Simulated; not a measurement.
# Y4Zr2Se6, r2SCAN with spin-orbit coupling: a self-consistent calculation at fixed positions

Program: an electronic-structure code (development build), plane waves with its own PAW datasets. The cell is a known structure type with other elements put in, at an estimated volume. It was generated, and needn't be a real material.

## Input

Lengths are in Å, energies in eV and positions fractional. Keys for the starting density, mixing and convergence are left out.

```yaml
crystal:
  lattice:
    - [7.06187, 0.0, 0.0]
    - [3.530935, -6.123686, 0.0]
    - [2.386127, 0.0, -7.005201]
  atoms:
    - { symbol: "Y", position: [0.0, 0.0, 0.0] }
    - { symbol: "Y", position: [0.1571, 0.6858, 0.5] }
    - { symbol: "Y", position: [0.8429, 0.3142, 0.5] }
    - { symbol: Zr, position: [0.66845, 0.6631, 0.0] }
    - { symbol: Zr, position: [0.33155, 0.3369, 0.0] }
    - { symbol: "Y", position: [0.5, 0.0, 0.5] }
    - { symbol: Se, position: [0.92427, 0.6392, 0.22441] }
    - { symbol: Se, position: [0.43653, 0.6392, 0.77559] }
    - { symbol: Se, position: [0.07573, 0.3608, 0.77559] }
    - { symbol: Se, position: [0.56347, 0.3608, 0.22441] }
    - { symbol: Se, position: [0.28513, 0.0, 0.22275] }
    - { symbol: Se, position: [0.71487, 0.0, 0.77725] }
kpoints:
  mp_grid: { grid: [3, 3, 3], shift: [0.0, 0.0, 0.0] }
magnetization:
  noncollinear: true
  spin_orbit: true
scf:
  occupations: { method: gaussian, width: 0.1939 }
hamiltonian:
  pseudopotentials: { kind: paw_fr }
  xc: r2scan
total_charge: -2
basis:
  ecutwfc: 500
```

## Result

- Free energy: -56644.3458 eV per cell, -4720.3622 eV per atom (its zero depends on the PAW datasets)
- Energy extrapolated to zero smearing: -56644.2647 eV per cell
- Valence electrons: 166
- k-points at the start of the run: 10
- Spin: spinor wavefunctions, with every site's spin moment under 0.01 μB

Electrons near each atom are the smooth valence density's integral over a sphere (radii in Å: Y 1.40, Zr 1.40, Se 1.40). The spheres may overlap, only waves up to 11 Å⁻¹ are summed, and the values aren't ionic charges.

| Atom | Electrons |
|---|---|
| Y 1 | 8.89 |
| Y 2 | 8.86 |
| Y 3 | 8.86 |
| Zr 4 | 10.09 |
| Zr 5 | 10.09 |
| Y 6 | 8.88 |
| Se 7 | 15.26 |
| Se 8 | 15.26 |
| Se 9 | 15.26 |
| Se 10 | 15.26 |
| Se 11 | 15.27 |
| Se 12 | 15.27 |

Long-wave Fourier components of the smooth valence density, as its integral over the cell times exp(-iG·r), in electrons:

| h k l | d, Å | Re | Im |
|---|---|---|---|
| 0 0 1 | 7.005 | 16.5 | 0.00 |
| 0 1 0 | 6.124 | -7.59 | 0.00 |
| 1 0 0 | 5.868 | -7.09 | 0.00 |
| 1 1 0 | 5.868 | -7.09 | 0.00 |
| 1 0 1 | 5.296 | -6.40 | 0.00 |
| 1 1 1 | 5.296 | -6.40 | 0.00 |
| 0 1 1 | 4.611 | -3.95 | 0.00 |
| 0 1 -1 | 4.611 | -3.95 | 0.00 |
| 1 0 -1 | 3.978 | 0.57 | 0.00 |
| 1 1 -1 | 3.978 | 0.57 | 0.00 |
| 0 0 2 | 3.503 | -29.5 | 0.00 |
| 2 1 1 | 3.485 | -3.07 | 0.00 |
| 1 2 0 | 3.484 | -1.43 | 0.00 |
| 1 -1 0 | 3.484 | -1.43 | 0.00 |

This state isn't known to be the ground state.
